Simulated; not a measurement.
# Ta5As4, RPBE: a self-consistent calculation at fixed positions

Program: an electronic-structure code (development build), plane waves with its own PAW datasets. The cell is strained, with displaced atoms. It was generated, and needn't be a real material.

## Input

Lengths are in Å, energies in eV and positions fractional. Keys for the starting density, mixing and convergence are left out.

```yaml
crystal:
  lattice:
    - [0.021686, -0.006752, 3.461957]
    - [4.969275, -5.074149, 1.771598]
    - [4.846358, 4.972919, -1.709647]
  atoms:
    - { symbol: Ta, position: [0.030596, 0.012909, 0.008179] }
    - { symbol: As, position: [0.225553, 0.782589, 0.312538] }
    - { symbol: As, position: [0.01712, 0.662822, 0.778757] }
    - { symbol: As, position: [0.743527, 0.237668, 0.674344] }
    - { symbol: As, position: [0.975465, 0.336537, 0.22985] }
    - { symbol: Ta, position: [0.422855, 0.926264, 0.680515] }
    - { symbol: Ta, position: [0.324509, 0.32873, 0.919794] }
    - { symbol: Ta, position: [0.65379, 0.053451, 0.328361] }
    - { symbol: Ta, position: [0.68514, 0.669192, 0.049078] }
kpoints:
  mp_grid: { grid: [6, 3, 3], shift: [0.5, 0.0, 0.5] }
magnetization:
  spin_polarized: false
scf:
  occupations: { method: cold, width: 0.1681 }
  lower_state_search: "off"
hamiltonian:
  pseudopotentials: { kind: paw }
  xc: rpbe
basis:
  ecutwfc: 420
```

## Result

- Free energy: -69175.2436 eV per cell, -7686.1382 eV per atom (its zero depends on the PAW datasets)
- Energy extrapolated to zero smearing: -69175.2421 eV per cell
- Valence electrons: 125
- k-points at the start of the run: 27
- Spin: not polarised

Electrons near each atom are the smooth valence density's integral over a sphere (radii in Å: Ta 1.40, As 1.40). The spheres may overlap, only waves up to 11 Å⁻¹ are summed, and the values aren't ionic charges.

| Atom | Electrons |
|---|---|
| Ta 1 | 11.41 |
| As 2 | 14.50 |
| As 3 | 14.54 |
| As 4 | 14.41 |
| As 5 | 14.24 |
| Ta 6 | 11.22 |
| Ta 7 | 11.39 |
| Ta 8 | 11.32 |
| Ta 9 | 11.36 |

Long-wave Fourier components of the smooth valence density, as its integral over the cell times exp(-iG·r), in electrons:

| h k l | d, Å | Re | Im |
|---|---|---|---|
| 0 1 0 | 7.090 | 10.8 | 0.06 |
| 0 0 1 | 6.947 | 14.4 | 1.14 |
| 0 1 -1 | 5.019 | -11.6 | 4.14 |
| 0 1 1 | 4.907 | -9.07 | -1.95 |
| 0 2 0 | 3.545 | -21.1 | 2.69 |
| 0 0 2 | 3.474 | -26.1 | 1.80 |
| 1 1 0 | 3.277 | 4.78 | -0.09 |
| 1 1 -1 | 3.276 | 5.66 | 1.15 |
| 1 0 0 | 3.269 | 12.7 | 2.01 |
| 1 0 -1 | 3.252 | 11.9 | 2.18 |
| 0 2 -1 | 3.187 | -7.34 | -0.95 |
| 0 1 -2 | 3.148 | 11.2 | 0.14 |
| 0 2 1 | 3.129 | 12.6 | -5.67 |
| 0 1 2 | 3.092 | -5.06 | -1.03 |

This state isn't known to be the ground state.
